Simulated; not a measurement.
# FH, PBE: a self-consistent calculation at fixed positions

Program: an electronic-structure code (development build), plane waves with its own PAW datasets. The system is an isolated atom, molecule or cluster in a periodic box.

## Input

Lengths are in Å, energies in eV and positions fractional. Keys for the starting density, mixing and convergence are left out.

```yaml
crystal:
  lattice:
    - [11.095267, 0.0, 0.0]
    - [0.0, 11.672818, 0.0]
    - [0.0, 0.0, 11.110589]
  atoms:
    - { symbol: F, position: [0.489551749, 0.465651161, 0.486362851], spin: 0.5 }
    - { symbol: H, position: [0.510448251, 0.534348839, 0.513637149], spin: 0.5 }
kpoints:
  mp_grid: { grid: [1, 1, 1], shift: [0.0, 0.0, 0.0] }
magnetization:
  spin_polarized: true
scf:
  occupations: { method: fermi_dirac }
hamiltonian:
  pseudopotentials: { kind: paw }
  xc: pbe
basis:
  ecutwfc: 420
total_charge: 1
```

## Result

- Free energy: -809.5503 eV per cell, -404.7751 eV per atom (its zero depends on the PAW datasets)
- Energy extrapolated to zero smearing: -809.5469 eV per cell
- Valence electrons: 7
- k-points at the start of the run: 1
- Spin: collinear
- Total spin moment of the cell: about 1.0 μB

Electrons near each atom are the smooth valence density's integral over a sphere (radii in Å: F 0.96, H 0.66). The spheres may overlap, only waves up to 11 Å⁻¹ are summed, and the values aren't ionic charges. The spin moments are the program's own, from other spheres that don't overlap.

| Atom | Electrons | Spin moment, μB |
|---|---|---|
| F 1 | 6.31 | 0.38 |
| H 2 | 1.22 | 0.00 |

Long-wave Fourier components of the smooth valence density, as its integral over the cell times exp(-iG·r), in electrons:

| h k l | d, Å | Re | Im |
|---|---|---|---|
| 0 1 0 | 11.673 | -6.72 | -1.28 |
| 0 0 1 | 11.111 | -6.85 | -0.51 |
| 1 0 0 | 11.095 | -6.86 | -0.39 |
| 0 1 1 | 8.048 | 6.46 | 1.75 |
| 0 1 -1 | 8.048 | 6.69 | 0.76 |
| 1 1 0 | 8.042 | 6.50 | 1.64 |
| 1 -1 0 | 8.042 | 6.67 | -0.88 |
| 1 0 1 | 7.851 | 6.65 | 0.88 |
| 1 0 -1 | 7.851 | 6.76 | -0.12 |
| 1 1 1 | 6.514 | -6.19 | -2.07 |
| 1 1 -1 | 6.514 | -6.53 | -1.13 |
| 1 -1 1 | 6.514 | -6.58 | 0.37 |
| 1 -1 -1 | 6.514 | -6.47 | 1.35 |
| 0 2 0 | 5.836 | 5.95 | 2.38 |

This state isn't known to be the ground state.
